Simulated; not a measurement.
# Ni3O6Ag6, a composed functional: a self-consistent calculation at fixed positions

Program: an electronic-structure code (development build), plane waves with its own PAW datasets. The cell is a slab in vacuum. It was generated, and needn't be a real material.

## Input

Lengths are in Å, energies in eV and positions fractional. Keys for the starting density, mixing and convergence are left out.

```yaml
crystal:
  lattice:
    - [2.883785, 0.0, 0.0]
    - [-1.308159, 7.860186, 0.0]
    - [0.0, 0.0, 23.77932587]
  atoms:
    - { symbol: Ni, position: [0.759475, 0.055383, 0.39550082] }
    - { symbol: Ni, position: [0.240947, 0.044569, 0.50002857] }
    - { symbol: Ni, position: [0.816089, 0.115477, 0.60762304] }
    - { symbol: O, position: [0.195713, 0.933933, 0.43565729] }
    - { symbol: O, position: [0.796426, 0.960333, 0.54456424] }
    - { symbol: O, position: [0.312449, 0.994219, 0.64254664] }
    - { symbol: O, position: [0.257673, 0.113427, 0.35745336] }
    - { symbol: O, position: [0.876952, 0.20194, 0.46075647] }
    - { symbol: O, position: [0.355377, 0.21467, 0.5622789] }
    - { symbol: Ag, position: [0.077926, 0.67348, 0.37175421] }
    - { symbol: Ag, position: [0.598653, 0.691342, 0.47506414] }
    - { symbol: Ag, position: [0.246793, 0.739087, 0.57953645] }
    - { symbol: Ag, position: [0.450224, 0.400094, 0.41493731] }
    - { symbol: Ag, position: [0.979601, 0.420789, 0.52518233] }
    - { symbol: Ag, position: [0.562733, 0.468039, 0.62614617] }
kpoints:
  mp_grid: { grid: [6, 3, 1], shift: [0.5, 0.5, 0.0] }
magnetization:
  spin_polarized: false
scf:
  occupations: { method: gaussian, width: 0.0819 }
  lower_state_search: "off"
hamiltonian:
  pseudopotentials: { kind: paw }
  xc: { exchange: b88, correlation: vwn5 }
efield:
  axis: 3
  dipole_correction: true
basis:
  ecutwfc: 420
```

## Result

- Free energy: -67058.2226 eV per cell, -4470.5482 eV per atom (its zero depends on the PAW datasets)
- Energy extrapolated to zero smearing: -67058.2039 eV per cell
- Valence electrons: 204
- k-points at the start of the run: 9
- Spin: not polarised

Electrons near each atom are the smooth valence density's integral over a sphere (radii in Å: Ni 1.38, O 0.95, Ag 1.40). The spheres may overlap, only waves up to 11 Å⁻¹ are summed, and the values aren't ionic charges.

| Atom | Electrons |
|---|---|
| Ni 1 | 18.86 |
| Ni 2 | 18.86 |
| Ni 3 | 18.30 |
| O 4 | 5.74 |
| O 5 | 5.73 |
| O 6 | 5.54 |
| O 7 | 5.68 |
| O 8 | 5.65 |
| O 9 | 5.69 |
| Ag 10 | 18.00 |
| Ag 11 | 18.11 |
| Ag 12 | 18.06 |
| Ag 13 | 18.06 |
| Ag 14 | 18.17 |
| Ag 15 | 18.03 |

Long-wave Fourier components of the smooth valence density, as the integral over the cell of the density times exp(-iG·r), in electrons:

| h k l | d, Å | Re | Im |
|---|---|---|---|
| 0 0 1 | 23.779 | -172 | -0.30 |
| 0 0 2 | 11.890 | 94.5 | 0.18 |
| 0 0 3 | 7.926 | -11.0 | 0.46 |
| 0 1 0 | 7.860 | 6.15 | -5.30 |
| 0 1 1 | 7.463 | 0.08 | 2.21 |
| 0 1 -1 | 7.463 | -11.1 | 6.75 |
| 0 1 2 | 6.557 | -2.68 | 0.61 |
| 0 1 -2 | 6.557 | 10.4 | -5.03 |
| 0 0 4 | 5.945 | -40.1 | -1.33 |
| 0 1 3 | 5.581 | -0.10 | -2.07 |
| 0 1 -3 | 5.581 | -3.87 | 0.28 |
| 0 0 5 | 4.756 | 44.6 | 1.98 |
| 0 1 4 | 4.741 | 5.33 | 2.33 |
| 0 1 -4 | 4.741 | -4.51 | 5.30 |

This state isn't known to be the ground state. Spin polarisation was switched off, and a magnetic state may lie much lower.
